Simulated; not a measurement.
# Hf2P4, PBE: a self-consistent calculation at fixed positions

Program: an electronic-structure code (development build), plane waves with its own PAW datasets. The cell is a known structure type with other elements put in, at an estimated volume. It was generated, and needn't be a real material.

## Input

Lengths are in Å, energies in eV and positions fractional. Keys for the starting density, mixing and convergence are left out.

```yaml
crystal:
  lattice:
    - [3.37796, 2.980284, 0.0]
    - [3.37796, -2.980284, 0.0]
    - [2.954811, 0.0, -5.197187]
  atoms:
    - { symbol: Hf, position: [0.5, 0.0, 0.0] }
    - { symbol: Hf, position: [0.0, 0.5, 0.5] }
    - { symbol: P, position: [0.3148, 0.0842, 0.6639] }
    - { symbol: P, position: [0.9158, 0.6852, 0.8361] }
    - { symbol: P, position: [0.6852, 0.9158, 0.3361] }
    - { symbol: P, position: [0.0842, 0.3148, 0.1639] }
kpoints:
  mp_grid: { grid: [4, 4, 4], shift: [0.5, 0.5, 0.5] }
magnetization:
  spin_polarized: false
scf:
  occupations: { method: fermi_dirac, width: 0.0224 }
  lower_state_search: "off"
hamiltonian:
  pseudopotentials: { kind: paw }
  xc: pbe
basis:
  ecutwfc: 420
```

## Result

- Free energy: -34462.8144 eV per cell, -5743.8024 eV per atom (its zero depends on the PAW datasets)
- Energy extrapolated to zero smearing: -34462.8107 eV per cell
- Valence electrons: 72
- k-points at the start of the run: 20
- Spin: not polarised

Electrons near each atom are the smooth valence density's integral over a sphere (radii in Å: Hf 1.40, P 1.39). The spheres may overlap, only waves up to 11 Å⁻¹ are summed, and the values aren't ionic charges.

| Atom | Electrons |
|---|---|
| Hf 1 | 24.56 |
| Hf 2 | 24.56 |
| P 3 | 4.98 |
| P 4 | 4.98 |
| P 5 | 4.98 |
| P 6 | 4.98 |

Long-wave Fourier components of the smooth valence density, as the integral over the cell of the density times exp(-iG·r), in electrons:

| h k l | d, Å | Re | Im |
|---|---|---|---|
| 0 1 0 | 4.184 | 2.78 | 0.00 |
| 1 0 0 | 4.184 | 2.78 | 0.00 |
| 0 1 1 | 4.023 | 35.2 | 0.00 |
| 1 0 1 | 4.023 | -35.2 | 0.00 |
| 1 -1 0 | 2.980 | -33.7 | 0.00 |
| 1 1 0 | 2.937 | -40.2 | 0.00 |
| 0 1 -1 | 2.811 | 32.5 | 0.00 |
| 1 0 -1 | 2.811 | -32.5 | 0.00 |
| 1 1 2 | 2.727 | -33.2 | 0.00 |
| 0 1 2 | 2.668 | -3.90 | 0.00 |
| 1 0 2 | 2.668 | -3.90 | 0.00 |
| 0 0 2 | 2.599 | 28.8 | 0.00 |
| 1 -1 1 | 2.585 | 4.06 | 0.00 |
| 1 -1 -1 | 2.585 | -4.06 | 0.00 |

This state isn't known to be the ground state.
